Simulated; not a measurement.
# Tl2Ge4, r2SCAN: a self-consistent calculation at fixed positions

Program: an electronic-structure code (development build), plane waves with its own PAW datasets. The cell is a known structure type with other elements put in, at an estimated volume. It was generated, and needn't be a real material.

## Input

Lengths are in Å, energies in eV and positions fractional. Keys for the starting density, mixing and convergence are left out.

```yaml
crystal:
  lattice:
    - [0.0, 3.478486, 0.0]
    - [4.778701, -1.739243, 0.0]
    - [-0.791166, 1.739243, -7.091188]
  atoms:
    - { symbol: Tl, position: [0.8452, 0.3922, 0.7018] }
    - { symbol: Tl, position: [0.1548, 0.6078, 0.2982] }
    - { symbol: Ge, position: [0.1665, 0.2568, 0.9688] }
    - { symbol: Ge, position: [0.8785, 0.7432, 0.0312] }
    - { symbol: Ge, position: [0.5933, 0.8021, 0.6067] }
    - { symbol: Ge, position: [0.3979, 0.1979, 0.3933] }
kpoints:
  mp_grid: { grid: [6, 4, 3], shift: [0.0, 0.5, 0.0] }
magnetization:
  spin_polarized: false
scf:
  occupations: { method: fermi_dirac, width: 0.1414 }
  lower_state_search: "off"
hamiltonian:
  pseudopotentials: { kind: paw }
  xc: r2scan
basis:
  ecutwfc: 500
```

## Result

- Free energy: -40123.4086 eV per cell, -6687.2348 eV per atom (its zero depends on the PAW datasets)
- Energy extrapolated to zero smearing: -40123.3077 eV per cell
- Valence electrons: 82
- k-points at the start of the run: 36
- Spin: not polarised

Electrons near each atom are the smooth valence density's integral over a sphere (radii in Å: Tl 1.40, Ge 1.40). The spheres may overlap, only waves up to 11 Å⁻¹ are summed, and the values aren't ionic charges.

| Atom | Electrons |
|---|---|
| Tl 1 | 11.56 |
| Tl 2 | 11.56 |
| Ge 3 | 12.91 |
| Ge 4 | 12.91 |
| Ge 5 | 12.82 |
| Ge 6 | 12.82 |

Long-wave Fourier components of the smooth valence density, as its integral over the cell times exp(-iG·r), in electrons:

| h k l | d, Å | Re | Im |
|---|---|---|---|
| 0 0 1 | 7.091 | -1.71 | 0.00 |
| 0 1 0 | 4.749 | -8.76 | 0.00 |
| 0 1 -1 | 4.165 | -4.42 | 0.00 |
| 0 1 1 | 3.758 | -0.75 | 0.00 |
| 0 0 2 | 3.546 | 10.9 | 0.00 |
| 1 0 0 | 3.210 | 4.24 | -2.20 |
| 1 -1 1 | 3.210 | 4.24 | -2.20 |
| 1 0 1 | 3.157 | 6.59 | -1.97 |
| 1 -1 0 | 3.157 | 6.58 | -1.97 |
| 0 1 -2 | 3.005 | -10.7 | 0.00 |
| 1 0 -1 | 2.736 | 34.1 | -0.66 |
| 1 -1 2 | 2.736 | 34.1 | -0.66 |
| 0 1 2 | 2.701 | 27.7 | 0.00 |
| 1 0 2 | 2.641 | 22.2 | -2.01 |

This state isn't known to be the ground state.
